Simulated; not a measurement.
# Ni2ZnSnSe4, r2SCAN: a self-consistent calculation at fixed positions

Program: an electronic-structure code (development build), plane waves with its own PAW datasets. The cell is a known structure type with other elements put in, at an estimated volume. It was generated, and needn't be a real material.

## Input

Lengths are in Å, energies in eV and positions fractional. Keys for the starting density, mixing and convergence are left out.

```yaml
crystal:
  lattice:
    - [0.0, 5.694688, 0.0]
    - [5.694688, 0.0, 0.0]
    - [2.847344, 2.847344, -5.684837]
  atoms:
    - { symbol: Ni, position: [0.0, 0.0, 0.0] }
    - { symbol: Ni, position: [0.75, 0.25, 0.5] }
    - { symbol: Zn, position: [0.25, 0.75, 0.5] }
    - { symbol: Sn, position: [0.5, 0.5, 0.0] }
    - { symbol: Se, position: [0.37161, 0.88441, 0.74358] }
    - { symbol: Se, position: [0.11559, 0.11519, 0.25642] }
    - { symbol: Se, position: [0.88481, 0.37201, 0.74358] }
    - { symbol: Se, position: [0.62799, 0.62839, 0.25642] }
kpoints:
  mp_grid: { grid: [4, 4, 3], shift: [0.5, 0.5, 0.0] }
magnetization:
  spin_polarized: false
scf:
  occupations: { method: fermi_dirac }
  lower_state_search: "off"
hamiltonian:
  pseudopotentials: { kind: paw }
  xc: r2scan
basis:
  ecutwfc: 500
```

## Result

- Free energy: -42969.7170 eV per cell, -5371.2146 eV per atom (its zero depends on the PAW datasets)
- Energy extrapolated to zero smearing: -42969.5896 eV per cell
- Valence electrons: 126
- k-points at the start of the run: 24
- Spin: not polarised

Electrons near each atom are the smooth valence density's integral over a sphere (radii in Å: Ni 1.38, Zn 1.40, Sn 1.40, Se 1.40). The spheres may overlap, only waves up to 11 Å⁻¹ are summed, and the values aren't ionic charges.

| Atom | Electrons |
|---|---|
| Ni 1 | 17.49 |
| Ni 2 | 17.49 |
| Zn 3 | 11.36 |
| Sn 4 | 12.35 |
| Se 5 | 15.18 |
| Se 6 | 15.18 |
| Se 7 | 15.18 |
| Se 8 | 15.18 |

Long-wave Fourier components of the smooth valence density, as its integral over the cell times exp(-iG·r), in electrons:

| h k l | d, Å | Re | Im |
|---|---|---|---|
| 0 0 1 | 5.685 | -1.31 | 0.00 |
| 0 1 0 | 5.092 | 6.60 | -5.79 |
| 0 1 1 | 5.092 | 6.60 | 5.79 |
| 1 0 0 | 5.092 | 6.60 | 5.79 |
| 1 0 1 | 5.092 | 6.60 | -5.79 |
| 1 1 1 | 4.027 | 0.36 | 0.00 |
| 1 -1 0 | 4.027 | 0.36 | 0.00 |
| 1 1 0 | 3.286 | 45.9 | -45.9 |
| 1 1 2 | 3.286 | 45.9 | 45.9 |
| 1 -1 1 | 3.286 | 45.9 | -45.9 |
| 1 -1 -1 | 3.286 | 45.9 | 45.9 |
| 0 1 2 | 3.155 | 4.23 | -5.36 |
| 0 1 -1 | 3.155 | 4.23 | 5.36 |
| 1 0 2 | 3.155 | 4.23 | 5.36 |

This state isn't known to be the ground state.
